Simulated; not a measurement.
# NiAgO2, ωPBEh: a self-consistent calculation at fixed positions

Program: an electronic-structure code (development build), plane waves with its own PAW datasets. The cell is strained, with displaced atoms. It was generated, and needn't be a real material.

## Input

Lengths are in Å, energies in eV and positions fractional. Keys for the starting density, mixing and convergence are left out.

```yaml
crystal:
  lattice:
    - [2.775301, 0.200718, 0.043712]
    - [-1.213823, 2.446618, -0.071255]
    - [-0.024811, -1.816824, 6.123675]
  atoms:
    - { symbol: Ni, position: [0.497833, 0.97453, 0.492181], spin: 2.0 }
    - { symbol: Ag, position: [0.961679, 0.995885, 0.012859] }
    - { symbol: O, position: [0.134962, 0.199644, 0.361096] }
    - { symbol: O, position: [0.86848, 0.781869, 0.650533] }
kpoints:
  mp_grid: { grid: [7, 7, 3], shift: [0, 0, 0] }
magnetization:
  spin_polarized: true
scf:
  occupations: { method: fermi_dirac }
hamiltonian:
  pseudopotentials: { kind: paw }
  xc: wpbeh
basis:
  ecutwfc: 420
```

## Result

- Free energy: -14561.4908 eV per cell, -3640.3727 eV per atom (its zero depends on the PAW datasets)
- Energy extrapolated to zero smearing: -14561.4906 eV per cell
- Valence electrons: 49
- k-points at the start of the run: 74
- Spin: collinear
- Total spin moment of the cell: about 1.0 μB

Electrons near each atom are the smooth valence density's integral over a sphere (radii in Å: Ni 1.38, Ag 1.40, O 0.95). The spheres may overlap, only waves up to 11 Å⁻¹ are summed, and the values aren't ionic charges. The spin moments are the program's own, from other spheres that don't overlap.

| Atom | Electrons | Spin moment, μB |
|---|---|---|
| Ni 1 | 19.46 | 0.78 |
| Ag 2 | 18.12 | 0.00 |
| O 3 | 5.87 | 0.08 |
| O 4 | 5.77 | 0.08 |

Long-wave Fourier components of the smooth valence density, as its integral over the cell times exp(-iG·r), in electrons:

| h k l | d, Å | Re | Im |
|---|---|---|---|
| 0 0 1 | 6.085 | -6.48 | -1.90 |
| 0 0 2 | 3.042 | 23.8 | -0.59 |
| 1 0 0 | 2.554 | 3.72 | 2.39 |
| 0 1 -1 | 2.517 | 3.41 | 0.27 |
| 1 0 -1 | 2.471 | 23.6 | 3.01 |
| 0 1 0 | 2.409 | 24.1 | 2.26 |
| 1 -1 0 | 2.256 | 4.45 | 3.33 |
| 1 0 1 | 2.253 | 14.0 | 2.60 |
| 0 1 -2 | 2.251 | 14.0 | 1.61 |
| 1 -1 1 | 2.244 | 19.6 | 0.30 |
| 1 0 -2 | 2.094 | -8.17 | 4.07 |
| 0 1 1 | 2.037 | -7.41 | -2.80 |
| 0 0 3 | 2.028 | 3.66 | -4.28 |
| 1 -1 -1 | 2.006 | 12.8 | 0.61 |

This state isn't known to be the ground state.
